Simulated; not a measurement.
# CoF3Na, r2SCAN: a self-consistent calculation at fixed positions

Program: an electronic-structure code (development build), plane waves with its own PAW datasets. The cell is a known structure type with other elements put in, at an estimated volume. It was generated, and needn't be a real material.

## Input

Lengths are in Å, energies in eV and positions fractional. Keys for the starting density, mixing and convergence are left out.

```yaml
crystal:
  lattice:
    - [4.14591036, 0.0, 0.0]
    - [0.0, 4.14591036, 0.0]
    - [0.0, 0.0, 4.14591036]
  atoms:
    - { symbol: Co, position: [0.0, 0.0, 0.0], spin: 3.0 }
    - { symbol: F, position: [0.5, 0.0, 0.0] }
    - { symbol: F, position: [0.0, 0.5, 0.0] }
    - { symbol: F, position: [0.0, 0.0, 0.5] }
    - { symbol: Na, position: [0.5, 0.5, 0.5] }
kpoints:
  mp_grid: { grid: [4, 4, 4], shift: [0.0, 0.0, 0.0] }
magnetization:
  spin_polarized: true
scf:
  occupations: { method: fermi_dirac, width: 0.0673 }
hamiltonian:
  pseudopotentials: { kind: paw }
  xc: r2scan
basis:
  ecutwfc: 500
```

## Result

- Free energy: -9052.8406 eV per cell, -1810.5681 eV per atom (its zero depends on the PAW datasets)
- Energy extrapolated to zero smearing: -9052.8406 eV per cell
- Valence electrons: 47
- k-points at the start of the run: 36 (the crystal's symmetry wasn't imposed)
- Spin: collinear
- Total spin moment of the cell: about 3.0 μB

Electrons near each atom are the smooth valence density's integral over a sphere (radii in Å: Co 1.39, F 0.96, Na 1.40). The spheres may overlap, only waves up to 11 Å⁻¹ are summed, and the values aren't ionic charges. The spin moments are the program's own, from other spheres that don't overlap.

| Atom | Electrons | Spin moment, μB |
|---|---|---|
| Co 1 | 16.20 | 2.65 |
| F 2 | 6.73 | 0.06 |
| F 3 | 6.73 | 0.06 |
| F 4 | 6.73 | 0.06 |
| Na 5 | 8.07 | 0.00 |

Long-wave Fourier components of the smooth valence density, as the integral over the cell of the density times exp(-iG·r), in electrons:

| h k l | d, Å | Re | Im |
|---|---|---|---|
| 0 0 1 | 4.146 | 12.9 | 0.00 |
| 0 1 0 | 4.146 | 12.9 | 0.00 |
| 1 0 0 | 4.146 | 12.9 | 0.00 |
| 0 1 1 | 2.932 | 13.4 | 0.00 |
| 0 1 -1 | 2.932 | 13.3 | 0.00 |
| 1 0 1 | 2.932 | 13.4 | 0.00 |
| 1 0 -1 | 2.932 | 13.3 | 0.00 |
| 1 1 0 | 2.932 | 13.4 | 0.00 |
| 1 -1 0 | 2.932 | 13.3 | 0.00 |
| 1 1 1 | 2.394 | -9.25 | 0.00 |
| 1 1 -1 | 2.394 | -9.28 | 0.00 |
| 1 -1 1 | 2.394 | -9.28 | 0.00 |
| 1 -1 -1 | 2.394 | -9.28 | 0.00 |
| 0 0 2 | 2.073 | 27.9 | 0.00 |

This state isn't known to be the ground state.
